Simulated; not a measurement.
# NaInO2, a composed functional: a self-consistent calculation at fixed positions

Program: an electronic-structure code (development build), plane waves with its own PAW datasets. The cell is a known structure type with other elements put in, then strained and with its atoms displaced. It was generated, and needn't be a real material.

## Input

Lengths are in Å, energies in eV and positions fractional. Keys for the starting density, mixing and convergence are left out.

```yaml
crystal:
  lattice:
    - [1.473294, 2.574652, -0.014414]
    - [-1.592339, 2.643383, -0.006338]
    - [0.024777, -1.761458, 5.530915]
  atoms:
    - { symbol: Na, position: [0.999426, 0.985758, 0.99578] }
    - { symbol: In, position: [0.506872, 0.503289, 0.49932] }
    - { symbol: O, position: [0.213912, 0.232776, 0.685006] }
    - { symbol: O, position: [0.787382, 0.743481, 0.319507] }
kpoints:
  mp_grid: { grid: [5, 5, 2], shift: [0, 0, 0] }
magnetization:
  spin_polarized: false
scf:
  occupations: { method: fermi_dirac }
hamiltonian:
  pseudopotentials: { kind: paw }
  xc: { exchange: pbe, correlation: pbe, exx: { coeff: 0.325 } }
basis:
  ecutwfc: 420
```

## Result

The hybrid ran on the mesh above. Its free energy and density were then corrected to a 7×7×3 mesh, by adding the change that a PBE run showed between the two meshes.

- Free energy: -8223.5439 eV per cell, -2055.8860 eV per atom (its zero depends on the PAW datasets)
- Valence electrons: 34
- k-points at the start of the run: 26
- Spin: not polarised

Electrons near each atom are the smooth valence density's integral over a sphere (radii in Å: Na 1.40, In 1.40, O 0.95). The spheres may overlap, only waves up to 11 Å⁻¹ are summed, and the values aren't ionic charges.

| Atom | Electrons |
|---|---|
| Na 1 | 8.40 |
| In 2 | 12.54 |
| O 3 | 5.89 |
| O 4 | 5.91 |

Long-wave Fourier components of the smooth valence density, as the integral over the cell of the density times exp(-iG·r), in electrons:

| h k l | d, Å | Re | Im |
|---|---|---|---|
| 0 0 1 | 5.524 | -7.36 | 0.24 |
| 0 0 2 | 2.762 | 7.62 | 0.57 |
| 0 1 0 | 2.660 | -0.21 | 0.72 |
| 1 1 -1 | 2.579 | 0.95 | 0.96 |
| 0 1 -1 | 2.562 | 5.19 | -0.44 |
| 1 0 0 | 2.556 | 1.56 | 0.30 |
| 1 1 0 | 2.481 | 4.77 | -0.37 |
| 1 0 -1 | 2.479 | 4.65 | -0.52 |
| 0 1 1 | 2.260 | 18.0 | 0.97 |
| 1 1 -2 | 2.215 | 17.2 | 0.42 |
| 1 0 1 | 2.188 | 16.8 | -0.14 |
| 0 1 -2 | 2.090 | 5.01 | 0.84 |
| 1 0 -2 | 2.050 | 4.03 | 0.08 |
| 1 1 1 | 2.041 | 4.35 | 1.17 |

This state isn't known to be the ground state.
